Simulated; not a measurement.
# AuCrS2, r2SCAN with spin-orbit coupling: a self-consistent calculation at fixed positions

Program: an electronic-structure code (development build), plane waves with its own PAW datasets. The cell matches entry 1510099 of the Crystallography Open Database, at 1.020 times its volume per atom.

## Input

Lengths are in Å, energies in eV and positions fractional. Keys for the starting density, mixing and convergence are left out.

```yaml
crystal:
  lattice:
    - [1.752393, 3.035233, 0.0]
    - [-1.752393, 3.035233, 0.0]
    - [-1.752393, 1.011741, 7.200526]
  atoms:
    - { symbol: Au, position: [0.8327, 0.3346, 0.4982] }
    - { symbol: Cr, position: [0.3333, 0.3334, 0.9999], spin: 3, spin_axis: [0.5, 0.86603, 0.0] }
    - { symbol: S, position: [0.9403, 0.1194, 0.821] }
    - { symbol: S, position: [0.7253, 0.5494, 0.176] }
kpoints:
  mp_grid: { grid: [6, 6, 3], shift: [0.0, 0.0, 0.0] }
magnetization:
  noncollinear: true
  spin_orbit: true
scf:
  occupations: { method: fermi_dirac, width: 0.022 }
hamiltonian:
  pseudopotentials: { kind: paw_fr }
  xc: r2scan
basis:
  ecutwfc: 500
```

## Result

- Free energy: -18334.2545 eV per cell, -4583.5636 eV per atom (its zero depends on the PAW datasets)
- Energy extrapolated to zero smearing: -18334.2545 eV per cell
- Valence electrons: 45
- k-points at the start of the run: 108
- Spin: spinor wavefunctions
- Total spin moment of the cell: about (1.5, 2.6, 0.0) μB

Electrons near each atom are the smooth valence density's integral over a sphere (radii in Å: Au 1.40, Cr 1.40, S 1.32). The spheres may overlap, only waves up to 11 Å⁻¹ are summed, and the values aren't ionic charges. The spin moments are the program's own, under a smooth weight round each atom that overlaps its neighbours', so an atom can show some of a neighbour's spin and they needn't add up to the total.

| Atom | Electrons | Spin moment (x, y, z), μB |
|---|---|---|
| Au 1 | 17.86 | 0.00, 0.00, 0.00 |
| Cr 2 | 13.45 | 1.34, 2.32, 0.00 |
| S 3 | 5.56 | 0.01, 0.03, 0.00 |
| S 4 | 5.58 | 0.02, 0.03, 0.00 |

Long-wave Fourier components of the smooth valence density, as its integral over the cell times exp(-iG·r), in electrons:

| h k l | d, Å | Re | Im |
|---|---|---|---|
| 0 0 1 | 7.200 | 0.06 | -0.14 |
| 0 0 2 | 3.600 | 19.7 | 0.24 |
| 0 1 1 | 3.006 | 3.17 | 5.59 |
| 1 0 0 | 3.006 | 3.16 | 5.59 |
| 1 1 0 | 3.006 | 3.16 | -5.59 |
| 0 1 0 | 2.922 | -10.9 | -18.7 |
| 1 0 -1 | 2.922 | -10.9 | -18.7 |
| 1 1 1 | 2.922 | -10.9 | 18.7 |
| 1 1 -1 | 2.646 | -7.49 | 13.2 |
| 0 1 2 | 2.646 | -7.49 | -13.2 |
| 1 0 1 | 2.646 | -7.49 | -13.2 |
| 0 1 -1 | 2.484 | -0.83 | -1.68 |
| 1 0 -2 | 2.484 | -0.83 | -1.68 |
| 1 1 2 | 2.484 | -0.83 | 1.68 |

This state isn't known to be the ground state.
